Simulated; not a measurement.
# P2Al4Ag8, a composed functional: a self-consistent calculation at fixed positions

Program: an electronic-structure code (development build), plane waves with its own PAW datasets. The cell is a known structure type with other elements put in, then strained and with its atoms displaced. It was generated, and needn't be a real material.

## Input

Lengths are in Å, energies in eV and positions fractional. Keys for the starting density, mixing and convergence are left out.

```yaml
crystal:
  lattice:
    - [-0.005928, 4.735537, 4.732549]
    - [4.747508, -0.009225, 4.735846]
    - [4.744576, 4.735902, -0.006293]
  atoms:
    - { symbol: P, position: [0.105083, 0.122342, 0.144141] }
    - { symbol: P, position: [0.889336, 0.859963, 0.859643] }
    - { symbol: Al, position: [0.512818, 0.503031, 0.497519] }
    - { symbol: Al, position: [0.998843, 0.498017, 0.502748] }
    - { symbol: Al, position: [0.506114, 0.507437, 0.973954] }
    - { symbol: Al, position: [0.529322, 0.99983, 0.494857] }
    - { symbol: Ag, position: [0.258009, 0.259523, 0.271904] }
    - { symbol: Ag, position: [0.295866, 0.711908, 0.750096] }
    - { symbol: Ag, position: [0.274758, 0.268552, 0.713099] }
    - { symbol: Ag, position: [0.709095, 0.291251, 0.76876] }
    - { symbol: Ag, position: [0.694222, 0.274254, 0.244177] }
    - { symbol: Ag, position: [0.747744, 0.748585, 0.732196] }
    - { symbol: Ag, position: [0.250887, 0.703232, 0.288624] }
    - { symbol: Ag, position: [0.755251, 0.687342, 0.303156] }
kpoints:
  mp_grid: { grid: [4, 4, 4], shift: [0.0, 0.5, 0.5] }
magnetization:
  spin_polarized: false
scf:
  occupations: { method: fermi_dirac }
  lower_state_search: "off"
hamiltonian:
  pseudopotentials: { kind: paw }
  xc: { exchange: r2scan, correlation: pbesol }
basis:
  ecutwfc: 500
```

## Result

- Free energy: -64571.4448 eV per cell, -4612.2461 eV per atom (its zero depends on the PAW datasets)
- Energy extrapolated to zero smearing: -64571.3376 eV per cell
- Valence electrons: 174
- k-points at the start of the run: 32
- Spin: not polarised

Electrons near each atom are the smooth valence density's integral over a sphere (radii in Å: P 1.39, Al 1.40, Ag 1.40). The spheres may overlap, only waves up to 11 Å⁻¹ are summed, and the values aren't ionic charges.

| Atom | Electrons |
|---|---|
| P 1 | 5.05 |
| P 2 | 5.30 |
| Al 3 | 4.03 |
| Al 4 | 3.70 |
| Al 5 | 4.24 |
| Al 6 | 3.39 |
| Ag 7 | 18.62 |
| Ag 8 | 18.79 |
| Ag 9 | 18.60 |
| Ag 10 | 18.76 |
| Ag 11 | 18.80 |
| Ag 12 | 18.89 |
| Ag 13 | 18.66 |
| Ag 14 | 18.73 |

Long-wave Fourier components of the smooth valence density, as its integral over the cell times exp(-iG·r), in electrons:

| h k l | d, Å | Re | Im |
|---|---|---|---|
| 0 1 0 | 5.482 | -23.6 | -1.20 |
| 0 0 1 | 5.477 | -13.9 | 1.10 |
| 1 0 0 | 5.477 | -15.7 | 0.00 |
| 1 1 1 | 5.468 | 10.8 | -0.30 |
| 0 1 1 | 4.749 | -1.23 | -3.29 |
| 1 0 1 | 4.740 | -1.92 | -0.90 |
| 1 1 0 | 4.737 | 1.22 | 6.87 |
| 1 -1 0 | 3.358 | 9.30 | -8.42 |
| 1 0 -1 | 3.355 | 5.81 | 8.83 |
| 0 1 -1 | 3.354 | 10.1 | -8.57 |
| 1 2 1 | 3.353 | -5.37 | -10.6 |
| 1 1 2 | 3.352 | -5.60 | -0.35 |
| 2 1 1 | 3.348 | -7.90 | 1.10 |
| 0 2 1 | 2.864 | -6.73 | 0.95 |

This state isn't known to be the ground state.
